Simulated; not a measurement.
# Ni2P2, r2SCAN +U: a self-consistent calculation at fixed positions

Program: an electronic-structure code (development build), plane waves with its own PAW datasets. The cell is a known structure type with other elements put in, at an estimated volume. It was generated, and needn't be a real material.

## Input

Lengths are in Å, energies in eV and positions fractional. Keys for the starting density, mixing and convergence are left out.

```yaml
crystal:
  lattice:
    - [4.85425917, 2.42712959, 2.42712959]
    - [2.42712959, 4.85425917, 2.42712959]
    - [2.42712959, 2.42712959, 4.85425917]
  atoms:
    - { symbol: Ni, position: [0.0, 0.0, 0.0], spin: 3.0 }
    - { symbol: Ni, position: [0.5, 0.5, 0.5], spin: -3.0 }
    - { symbol: P, position: [0.25, 0.25, 0.25] }
    - { symbol: P, position: [0.75, 0.75, 0.75] }
kpoints:
  mp_grid: { grid: [6, 6, 6], shift: [0.5, 0.5, 0.5] }
magnetization:
  spin_polarized: true
scf:
  occupations: { method: gaussian, width: 0.0585 }
hamiltonian:
  pseudopotentials: { kind: paw }
  xc: r2scan
  hubbard:
    projectors: all-electron-ortho-atomic
    sites: [{ species: Ni, l: d, u_eff: 1.88 }]
basis:
  ecutwfc: 500
```

## Result

- Free energy: -13207.2730 eV per cell, -3301.8182 eV per atom (its zero depends on the PAW datasets)
- Energy extrapolated to zero smearing: -13207.2702 eV per cell
- Valence electrons: 46
- k-points at the start of the run: 28
- Spin: collinear, with every site's spin moment under 0.01 μB

Electrons near each atom are the smooth valence density's integral over a sphere (radii in Å: Ni 1.38, P 1.39). The spheres may overlap, only waves up to 11 Å⁻¹ are summed, and the values aren't ionic charges.

| Atom | Electrons |
|---|---|
| Ni 1 | 17.76 |
| Ni 2 | 17.76 |
| P 3 | 4.59 |
| P 4 | 4.59 |

Long-wave Fourier components of the smooth valence density, as the integral over the cell of the density times exp(-iG·r), in electrons:

| h k l | d, Å | Re | Im |
|---|---|---|---|
| 2 2 2 | 2.803 | 23.4 | 0.00 |
| 0 1 1 | 2.803 | 23.4 | 0.00 |
| 1 0 1 | 2.803 | 23.4 | 0.00 |
| 1 1 0 | 2.803 | 23.4 | 0.00 |
| 1 1 2 | 2.427 | 26.0 | 0.00 |
| 1 2 1 | 2.427 | 26.0 | 0.00 |
| 2 1 1 | 2.427 | 26.0 | 0.00 |
| 2 3 3 | 1.716 | 18.2 | 0.00 |
| 3 3 2 | 1.716 | 18.2 | 0.00 |
| 3 2 3 | 1.716 | 18.2 | 0.00 |
| 0 1 -1 | 1.716 | 18.2 | 0.00 |
| 1 0 -1 | 1.716 | 18.2 | 0.00 |
| 1 -1 0 | 1.716 | 18.2 | 0.00 |
| 3 4 3 | 1.464 | 15.6 | 0.00 |

This state isn't known to be the ground state.
